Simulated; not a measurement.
# La4S8Cu4Se, LDA: a self-consistent calculation at fixed positions

Program: an electronic-structure code (development build), plane waves with its own PAW datasets. The cell is a crystal's, with a point defect. It was generated, and needn't be a real material.

## Input

Lengths are in Å, energies in eV and positions fractional. Keys for the starting density, mixing and convergence are left out.

```yaml
crystal:
  lattice:
    - [6.790394, 0.336887, -0.036558]
    - [0.372099, 7.55089, -0.052843]
    - [-1.117004, -0.103023, 7.11142]
  atoms:
    - { symbol: La, position: [0.809035, 0.051354, 0.198489] }
    - { symbol: La, position: [0.193691, 0.553376, 0.297826] }
    - { symbol: La, position: [0.199183, 0.937644, 0.803917] }
    - { symbol: La, position: [0.80419, 0.438798, 0.693823] }
    - { symbol: S, position: [0.42162, 0.619463, 0.725258] }
    - { symbol: S, position: [0.579651, 0.121662, 0.785513] }
    - { symbol: S, position: [0.587082, 0.383415, 0.284424] }
    - { symbol: S, position: [0.412357, 0.879309, 0.221529] }
    - { symbol: Cu, position: [0.413407, 0.152376, 0.439015] }
    - { symbol: Cu, position: [0.581799, 0.660119, 0.064518] }
    - { symbol: Cu, position: [0.591565, 0.845129, 0.569946] }
    - { symbol: Cu, position: [0.41449, 0.345119, 0.941198] }
    - { symbol: S, position: [0.085259, 0.237935, 0.49561] }
    - { symbol: S, position: [0.913666, 0.722707, 0.994453] }
    - { symbol: S, position: [0.916566, 0.772338, 0.49843] }
    - { symbol: S, position: [0.082388, 0.270883, 0.995157] }
    - { symbol: Se, position: [0.232799, 0.341935, 0.680457] }
kpoints:
  mp_grid: { grid: [3, 3, 3], shift: [0.5, 0.5, 0.5] }
magnetization:
  spin_polarized: false
scf:
  occupations: { method: fermi_dirac }
  lower_state_search: "off"
hamiltonian:
  pseudopotentials: { kind: paw }
  xc: lda
basis:
  ecutwfc: 420
```

## Result

- Free energy: -62881.4052 eV per cell, -3698.9062 eV per atom (its zero depends on the PAW datasets)
- Energy extrapolated to zero smearing: -62881.3802 eV per cell
- Valence electrons: 184
- k-points at the start of the run: 14
- Spin: not polarised

Electrons near each atom are the smooth valence density's integral over a sphere (radii in Å: La 1.40, S 1.32, Cu 1.40, Se 1.40). The spheres may overlap, only waves up to 11 Å⁻¹ are summed, and the values aren't ionic charges.

| Atom | Electrons |
|---|---|
| La 1 | 8.12 |
| La 2 | 8.17 |
| La 3 | 8.15 |
| La 4 | 8.22 |
| S 5 | 5.40 |
| S 6 | 5.35 |
| S 7 | 5.30 |
| S 8 | 5.29 |
| Cu 9 | 18.48 |
| Cu 10 | 18.44 |
| Cu 11 | 18.41 |
| Cu 12 | 18.94 |
| S 13 | 6.40 |
| S 14 | 5.31 |
| S 15 | 5.33 |
| S 16 | 5.36 |
| Se 17 | 16.43 |

Long-wave Fourier components of the smooth valence density, as its integral over the cell times exp(-iG·r), in electrons:

| h k l | d, Å | Re | Im |
|---|---|---|---|
| 0 1 0 | 7.523 | -8.01 | -11.7 |
| 0 0 1 | 7.105 | -5.59 | 13.7 |
| 1 0 0 | 6.680 | -47.9 | -14.3 |
| 1 0 -1 | 5.306 | -13.0 | 3.96 |
| 1 1 0 | 5.249 | -35.5 | 6.24 |
| 0 1 -1 | 5.200 | -33.0 | 11.9 |
| 0 1 1 | 5.132 | -12.9 | -0.81 |
| 1 -1 0 | 4.774 | 32.4 | 9.37 |
| 1 1 -1 | 4.522 | 30.3 | 8.67 |
| 1 0 1 | 4.521 | 9.57 | 5.14 |
| 1 -1 -1 | 4.171 | 23.0 | -10.6 |
| 1 1 1 | 3.975 | 34.0 | -13.4 |
| 1 -1 1 | 3.783 | 21.4 | 5.81 |
| 0 2 0 | 3.761 | -25.2 | 12.7 |

This state isn't known to be the ground state.
